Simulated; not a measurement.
# SnB2O6MgGa, revPBE with spin-orbit coupling: a self-consistent calculation at fixed positions

Program: an electronic-structure code (development build), plane waves with its own PAW datasets. The cell is a crystal's, with a point defect. It was generated, and needn't be a real material.

## Input

Lengths are in Å, energies in eV and positions fractional. Keys for the starting density, mixing and convergence are left out.

```yaml
crystal:
  lattice:
    - [2.507893, 4.332386, -0.037096]
    - [-2.444763, 4.295937, -0.000235]
    - [-2.504778, 1.397038, 5.311036]
  atoms:
    - { symbol: Sn, position: [0.497868, 0.017915, 0.483644] }
    - { symbol: B, position: [0.263938, 0.472216, 0.811043] }
    - { symbol: B, position: [0.705434, 0.559805, 0.197372] }
    - { symbol: O, position: [0.513836, 0.268622, 0.7353] }
    - { symbol: O, position: [0.214278, 0.807065, 0.737057] }
    - { symbol: O, position: [0.958372, 0.543379, 0.711649] }
    - { symbol: O, position: [0.468364, 0.766125, 0.257673] }
    - { symbol: O, position: [0.76286, 0.206652, 0.266897] }
    - { symbol: O, position: [0.019229, 0.502984, 0.250359] }
    - { symbol: Mg, position: [0.008167, 0.024235, 0.010237] }
    - { symbol: Ga, position: [0.882764, 0.400768, 0.533583] }
kpoints:
  mp_grid: { grid: [4, 5, 4], shift: [0.0, 0.0, 0.5] }
magnetization:
  noncollinear: true
  spin_orbit: true
scf:
  occupations: { method: methfessel_paxton, width: 0.0222 }
hamiltonian:
  pseudopotentials: { kind: paw_fr }
  xc: revpbe
basis:
  ecutwfc: 420
```

## Result

- Free energy: -15467.3221 eV per cell, -1406.1202 eV per atom (its zero depends on the PAW datasets)
- Energy extrapolated to zero smearing: -15467.3220 eV per cell
- Valence electrons: 79
- k-points at the start of the run: 40
- Spin: spinor wavefunctions, with every site's spin moment under 0.01 μB

Electrons near each atom are the smooth valence density's integral over a sphere (radii in Å: Sn 1.40, B 1.15, O 0.95, Mg 1.40, Ga 1.40). The spheres may overlap, only waves up to 11 Å⁻¹ are summed, and the values aren't ionic charges.

| Atom | Electrons |
|---|---|
| Sn 1 | 12.52 |
| B 2 | 4.97 |
| B 3 | 5.33 |
| O 4 | 5.84 |
| O 5 | 5.83 |
| O 6 | 6.06 |
| O 7 | 6.01 |
| O 8 | 5.81 |
| O 9 | 5.91 |
| Mg 10 | 9.03 |
| Ga 11 | 14.05 |

Long-wave Fourier components of the smooth valence density, as its integral over the cell times exp(-iG·r), in electrons:

| h k l | d, Å | Re | Im |
|---|---|---|---|
| 0 0 1 | 5.298 | -15.3 | 0.51 |
| 1 1 0 | 4.172 | -3.21 | -9.76 |
| 1 0 0 | 4.153 | 6.23 | 6.61 |
| 0 1 1 | 4.131 | 6.95 | 2.26 |
| 1 0 -1 | 3.824 | 0.98 | -10.1 |
| 1 1 1 | 3.778 | 10.5 | 7.74 |
| 0 1 0 | 3.747 | -0.85 | -6.47 |
| 1 1 -1 | 2.935 | 23.7 | 5.66 |
| 0 1 2 | 2.921 | 14.4 | -2.33 |
| 1 0 1 | 2.901 | 14.3 | -4.30 |
| 0 0 2 | 2.649 | -4.12 | -4.75 |
| 1 0 -2 | 2.582 | 2.07 | 10.6 |
| 1 1 2 | 2.549 | -7.26 | -8.15 |
| 0 1 -1 | 2.539 | 5.50 | 7.27 |

This state isn't known to be the ground state.
